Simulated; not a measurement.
# GeCa, r2SCAN: a self-consistent calculation at fixed positions

Program: an electronic-structure code (development build), plane waves with its own PAW datasets. The cell is a known structure type with other elements put in, then strained and with its atoms displaced. It was generated, and needn't be a real material.

## Input

Lengths are in Å, energies in eV and positions fractional. Keys for the starting density, mixing and convergence are left out.

```yaml
crystal:
  lattice:
    - [-0.016814, 3.152271, 3.179053]
    - [3.137152, -0.012183, 3.174421]
    - [3.084492, 3.094979, 0.040477]
  atoms:
    - { symbol: Ge, position: [0.065159, 0.970333, 0.987816] }
    - { symbol: Ca, position: [0.326163, 0.237221, 0.211575] }
kpoints:
  mp_grid: { grid: [5, 5, 5], shift: [0.5, 0.5, 0.0] }
magnetization:
  spin_polarized: false
scf:
  occupations: { method: fermi_dirac, width: 0.0467 }
  lower_state_search: "off"
hamiltonian:
  pseudopotentials: { kind: paw }
  xc: r2scan
basis:
  ecutwfc: 500
```

## Result

- Free energy: -6123.2170 eV per cell, -3061.6085 eV per atom (its zero depends on the PAW datasets)
- Energy extrapolated to zero smearing: -6123.1972 eV per cell
- Valence electrons: 24
- k-points at the start of the run: 63
- Spin: not polarised

Electrons near each atom are the smooth valence density's integral over a sphere (radii in Å: Ge 1.40, Ca 1.40). The spheres may overlap, only waves up to 11 Å⁻¹ are summed, and the values aren't ionic charges.

| Atom | Electrons |
|---|---|
| Ge 1 | 12.91 |
| Ca 2 | 8.57 |

Long-wave Fourier components of the smooth valence density, as the integral over the cell of the density times exp(-iG·r), in electrons:

| h k l | d, Å | Re | Im |
|---|---|---|---|
| 1 0 0 | 3.650 | 6.91 | -9.96 |
| 0 1 0 | 3.643 | 11.1 | -4.38 |
| 1 1 1 | 3.624 | 11.6 | 4.74 |
| 0 0 1 | 3.562 | 12.1 | -5.32 |
| 1 1 0 | 3.156 | 4.29 | 0.07 |
| 1 0 1 | 3.129 | 3.69 | -1.86 |
| 0 1 1 | 3.119 | 4.03 | 0.73 |
| 2 1 1 | 2.238 | 10.1 | -6.67 |
| 1 -1 0 | 2.234 | 10.1 | -6.66 |
| 1 2 1 | 2.231 | 12.1 | -0.01 |
| 0 1 -1 | 2.206 | 11.9 | 0.19 |
| 1 0 -1 | 2.205 | 10.1 | -6.41 |
| 1 1 2 | 2.184 | 11.9 | -0.19 |
| 2 2 1 | 1.909 | 4.71 | -5.34 |

This state isn't known to be the ground state.
